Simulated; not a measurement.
# Cu16Y8O, r2SCAN: a self-consistent calculation at fixed positions

Program: an electronic-structure code (development build), plane waves with its own PAW datasets. The cell is a crystal's, with a point defect. It was generated, and needn't be a real material.

## Input

Lengths are in Å, energies in eV and positions fractional. Keys for the starting density, mixing and convergence are left out.

```yaml
crystal:
  lattice:
    - [6.320783, 3.679973, -0.076892]
    - [-4.33085, 7.562586, -0.088207]
    - [-0.028722, -0.105803, 7.227061]
  atoms:
    - { symbol: Cu, position: [0.174734, 0.247472, 0.258824] }
    - { symbol: Cu, position: [0.168547, 0.251448, 0.738094] }
    - { symbol: Cu, position: [0.171518, 0.744712, 0.242299] }
    - { symbol: Cu, position: [0.16315, 0.743321, 0.750038] }
    - { symbol: Cu, position: [0.654806, 0.004627, 0.251931] }
    - { symbol: Cu, position: [0.670659, 0.006955, 0.748222] }
    - { symbol: Cu, position: [0.682002, 0.505535, 0.247234] }
    - { symbol: Cu, position: [0.666299, 0.507319, 0.760079] }
    - { symbol: Cu, position: [0.328042, 0.004433, 0.25617] }
    - { symbol: Cu, position: [0.325173, 0.993981, 0.753306] }
    - { symbol: Cu, position: [0.330123, 0.507512, 0.247675] }
    - { symbol: Cu, position: [0.315621, 0.496689, 0.743154] }
    - { symbol: Cu, position: [0.839825, 0.255436, 0.242227] }
    - { symbol: Cu, position: [0.836054, 0.248831, 0.749397] }
    - { symbol: Cu, position: [0.81818, 0.751767, 0.242336] }
    - { symbol: Cu, position: [0.833398, 0.745584, 0.74544] }
    - { symbol: "Y", position: [0.004182, 0.998076, 0.009374] }
    - { symbol: "Y", position: [0.9906, 0.994407, 0.509044] }
    - { symbol: "Y", position: [0.00164, 0.497767, 0.986291] }
    - { symbol: "Y", position: [0.006515, 0.492875, 0.489456] }
    - { symbol: "Y", position: [0.499958, 0.256491, 0.002479] }
    - { symbol: "Y", position: [0.515849, 0.251881, 0.488867] }
    - { symbol: "Y", position: [0.490864, 0.761656, 0.002774] }
    - { symbol: "Y", position: [0.503134, 0.765952, 0.512452] }
    - { symbol: O, position: [0.657788, 0.518602, 0.473111] }
kpoints:
  mp_grid: { grid: [3, 2, 3], shift: [0.0, 0.0, 0.0] }
magnetization:
  spin_polarized: false
scf:
  occupations: { method: fermi_dirac, width: 0.1313 }
  lower_state_search: "off"
hamiltonian:
  pseudopotentials: { kind: paw }
  xc: r2scan
basis:
  ecutwfc: 500
```

## Result

- Free energy: -137551.5769 eV per cell, -5502.0631 eV per atom (its zero depends on the PAW datasets)
- Energy extrapolated to zero smearing: -137551.1764 eV per cell
- Valence electrons: 398
- k-points at the start of the run: 10
- Spin: not polarised

Electrons near each atom are the smooth valence density's integral over a sphere (radii in Å: Cu 1.40, Y 1.40, O 0.95). The spheres may overlap, only waves up to 11 Å⁻¹ are summed, and the values aren't ionic charges.

| Atom | Electrons |
|---|---|
| Cu 1 | 18.63 |
| Cu 2 | 18.63 |
| Cu 3 | 18.63 |
| Cu 4 | 18.67 |
| Cu 5 | 18.65 |
| Cu 6 | 18.63 |
| Cu 7 | 19.61 |
| Cu 8 | 18.68 |
| Cu 9 | 18.67 |
| Cu 10 | 18.63 |
| Cu 11 | 18.61 |
| Cu 12 | 18.62 |
| Cu 13 | 18.64 |
| Cu 14 | 18.64 |
| Cu 15 | 18.60 |
| Cu 16 | 18.63 |
| Y 17 | 8.78 |
| Y 18 | 8.78 |
| Y 19 | 8.79 |
| Y 20 | 8.81 |
| Y 21 | 8.79 |
| Y 22 | 8.80 |
| Y 23 | 8.81 |
| Y 24 | 8.83 |
| O 25 | 5.80 |

Long-wave Fourier components of the smooth valence density, as its integral over the cell times exp(-iG·r), in electrons:

| h k l | d, Å | Re | Im |
|---|---|---|---|
| 0 1 0 | 8.713 | -6.58 | 1.29 |
| 1 0 0 | 7.313 | -0.61 | 3.26 |
| 0 0 1 | 7.225 | -5.63 | -1.00 |
| 1 1 0 | 5.620 | -2.82 | -6.67 |
| 0 1 -1 | 5.619 | 4.25 | 2.05 |
| 1 -1 0 | 5.583 | -1.29 | -2.09 |
| 0 1 1 | 5.506 | 2.08 | 2.53 |
| 1 0 -1 | 5.195 | 1.34 | -7.50 |
| 1 0 1 | 5.086 | 3.71 | 2.53 |
| 1 1 -1 | 4.501 | 6.06 | 1.29 |
| 1 -1 -1 | 4.424 | -2.33 | 0.26 |
| 1 -1 1 | 4.411 | -7.36 | 0.09 |
| 1 1 1 | 4.374 | -2.51 | 4.87 |
| 0 2 0 | 4.357 | 5.05 | -4.35 |

This state isn't known to be the ground state.
